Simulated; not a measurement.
# Ca2Al4, r2SCAN: a self-consistent calculation at fixed positions

Program: an electronic-structure code (development build), plane waves with its own PAW datasets. The cell is strained, with displaced atoms. It was generated, and needn't be a real material.

## Input

Lengths are in Å, energies in eV and positions fractional. Keys for the starting density, mixing and convergence are left out.

```yaml
crystal:
  lattice:
    - [-8.8e-05, 3.992803, 3.991296]
    - [3.991049, 0.00166, 3.989547]
    - [3.993631, 3.993636, -0.000922]
  atoms:
    - { symbol: Ca, position: [0.149717, 0.192959, 0.079395] }
    - { symbol: Ca, position: [0.865269, 0.837635, 0.917237] }
    - { symbol: Al, position: [0.474654, 0.597304, 0.47638] }
    - { symbol: Al, position: [0.01365, 0.422369, 0.536728] }
    - { symbol: Al, position: [0.544416, 0.443082, 0.020388] }
    - { symbol: Al, position: [0.513627, 0.00271, 0.516394] }
kpoints:
  mp_grid: { grid: [4, 4, 4], shift: [0.0, 0.0, 0.0] }
magnetization:
  spin_polarized: false
scf:
  occupations: { method: fermi_dirac }
  lower_state_search: "off"
hamiltonian:
  pseudopotentials: { kind: paw }
  xc: r2scan
basis:
  ecutwfc: 500
```

## Result

- Free energy: -5805.9217 eV per cell, -967.6536 eV per atom (its zero depends on the PAW datasets)
- Energy extrapolated to zero smearing: -5805.8775 eV per cell
- Valence electrons: 32
- k-points at the start of the run: 36
- Spin: not polarised

Electrons near each atom are the smooth valence density's integral over a sphere (radii in Å: Ca 1.40, Al 1.40). The spheres may overlap, only waves up to 11 Å⁻¹ are summed, and the values aren't ionic charges.

| Atom | Electrons |
|---|---|
| Ca 1 | 8.56 |
| Ca 2 | 8.54 |
| Al 3 | 2.07 |
| Al 4 | 2.07 |
| Al 5 | 2.08 |
| Al 6 | 2.10 |

Long-wave Fourier components of the smooth valence density, as the integral over the cell of the density times exp(-iG·r), in electrons:

| h k l | d, Å | Re | Im |
|---|---|---|---|
| 0 0 1 | 4.611 | 10.0 | 0.22 |
| 1 0 0 | 4.610 | 6.29 | -0.26 |
| 1 1 1 | 4.610 | -8.90 | 1.98 |
| 0 1 0 | 4.607 | 3.95 | -1.07 |
| 1 0 1 | 3.992 | 2.41 | 1.00 |
| 0 1 1 | 3.992 | -0.90 | -0.33 |
| 1 1 0 | 3.991 | -5.86 | -0.01 |
| 1 1 2 | 2.824 | -10.3 | 1.27 |
| 1 0 -1 | 2.824 | 9.75 | -0.58 |
| 2 1 1 | 2.823 | -9.95 | 1.97 |
| 0 1 -1 | 2.822 | 8.42 | -1.15 |
| 1 -1 0 | 2.822 | 10.2 | 0.77 |
| 1 2 1 | 2.822 | -9.11 | 1.37 |
| 0 1 2 | 2.408 | -4.91 | 0.37 |

This state isn't known to be the ground state.
